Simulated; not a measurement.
# Na3Sn6As6, r2SCAN: a self-consistent calculation at fixed positions

Program: an electronic-structure code (development build), plane waves with its own PAW datasets. The cell is a slab in vacuum. It was generated, and needn't be a real material.

## Input

Lengths are in Å, energies in eV and positions fractional. Keys for the starting density, mixing and convergence are left out.

```yaml
crystal:
  lattice:
    - [4.071586, 0.0, 0.0]
    - [1.813544, -10.941786, 0.0]
    - [0.0, 0.0, 23.17474247]
  atoms:
    - { symbol: Na, position: [0.750709, 0.92759, 0.36677862] }
    - { symbol: Na, position: [0.322317, 0.746062, 0.50006738] }
    - { symbol: Na, position: [0.935797, 0.579182, 0.62446564] }
    - { symbol: Sn, position: [0.000522, 0.539818, 0.36777495] }
    - { symbol: Sn, position: [0.581774, 0.364812, 0.50480475] }
    - { symbol: Sn, position: [0.098768, 0.204443, 0.62990288] }
    - { symbol: Sn, position: [0.579799, 0.284195, 0.36818792] }
    - { symbol: Sn, position: [0.184909, 0.11017, 0.48372612] }
    - { symbol: Sn, position: [0.690691, 0.953821, 0.62063245] }
    - { symbol: As, position: [0.145314, 0.116044, 0.37139688] }
    - { symbol: As, position: [0.767696, 0.960945, 0.50613667] }
    - { symbol: As, position: [0.299936, 0.81151, 0.63322138] }
    - { symbol: As, position: [0.393231, 0.711718, 0.37094305] }
    - { symbol: As, position: [0.922269, 0.533282, 0.48859998] }
    - { symbol: As, position: [0.55328, 0.360149, 0.62245211] }
kpoints:
  mp_grid: { grid: [5, 2, 1], shift: [0.0, 0.5, 0.0] }
magnetization:
  spin_polarized: false
scf:
  occupations: { method: gaussian, width: 0.0106 }
  lower_state_search: "off"
hamiltonian:
  pseudopotentials: { kind: paw }
  xc: r2scan
efield:
  axis: 3
  dipole_correction: true
basis:
  ecutwfc: 500
```

## Result

- Free energy: -69885.8093 eV per cell, -4659.0540 eV per atom (its zero depends on the PAW datasets)
- Energy extrapolated to zero smearing: -69885.8087 eV per cell
- Valence electrons: 201
- k-points at the start of the run: 5
- Spin: not polarised

Electrons near each atom are the smooth valence density's integral over a sphere (radii in Å: Na 1.40, Sn 1.40, As 1.40). The spheres may overlap, only waves up to 11 Å⁻¹ are summed, and the values aren't ionic charges.

| Atom | Electrons |
|---|---|
| Na 1 | 8.22 |
| Na 2 | 8.24 |
| Na 3 | 8.16 |
| Sn 4 | 12.09 |
| Sn 5 | 12.17 |
| Sn 6 | 12.12 |
| Sn 7 | 12.08 |
| Sn 8 | 12.24 |
| Sn 9 | 12.26 |
| As 10 | 14.10 |
| As 11 | 14.10 |
| As 12 | 14.08 |
| As 13 | 13.91 |
| As 14 | 14.03 |
| As 15 | 14.08 |

Long-wave Fourier components of the smooth valence density, as the integral over the cell of the density times exp(-iG·r), in electrons:

| h k l | d, Å | Re | Im |
|---|---|---|---|
| 0 0 1 | 23.175 | -158 | -2.78 |
| 0 0 2 | 11.587 | 58.4 | 2.83 |
| 0 1 0 | 10.942 | 5.66 | -7.08 |
| 0 1 1 | 9.894 | -4.21 | 10.5 |
| 0 1 -1 | 9.894 | -4.18 | 1.54 |
| 0 1 2 | 7.955 | 0.57 | -9.02 |
| 0 1 -2 | 7.955 | 0.97 | 2.13 |
| 0 0 3 | 7.725 | 31.8 | -0.37 |
| 0 1 3 | 6.311 | 2.75 | 3.63 |
| 0 1 -3 | 6.311 | 1.97 | -2.47 |
| 0 0 4 | 5.794 | -58.7 | -1.43 |
| 0 2 0 | 5.471 | 2.97 | 2.51 |
| 0 2 1 | 5.324 | -30.3 | -4.84 |
| 0 2 -1 | 5.324 | 15.2 | 0.57 |

This state isn't known to be the ground state.
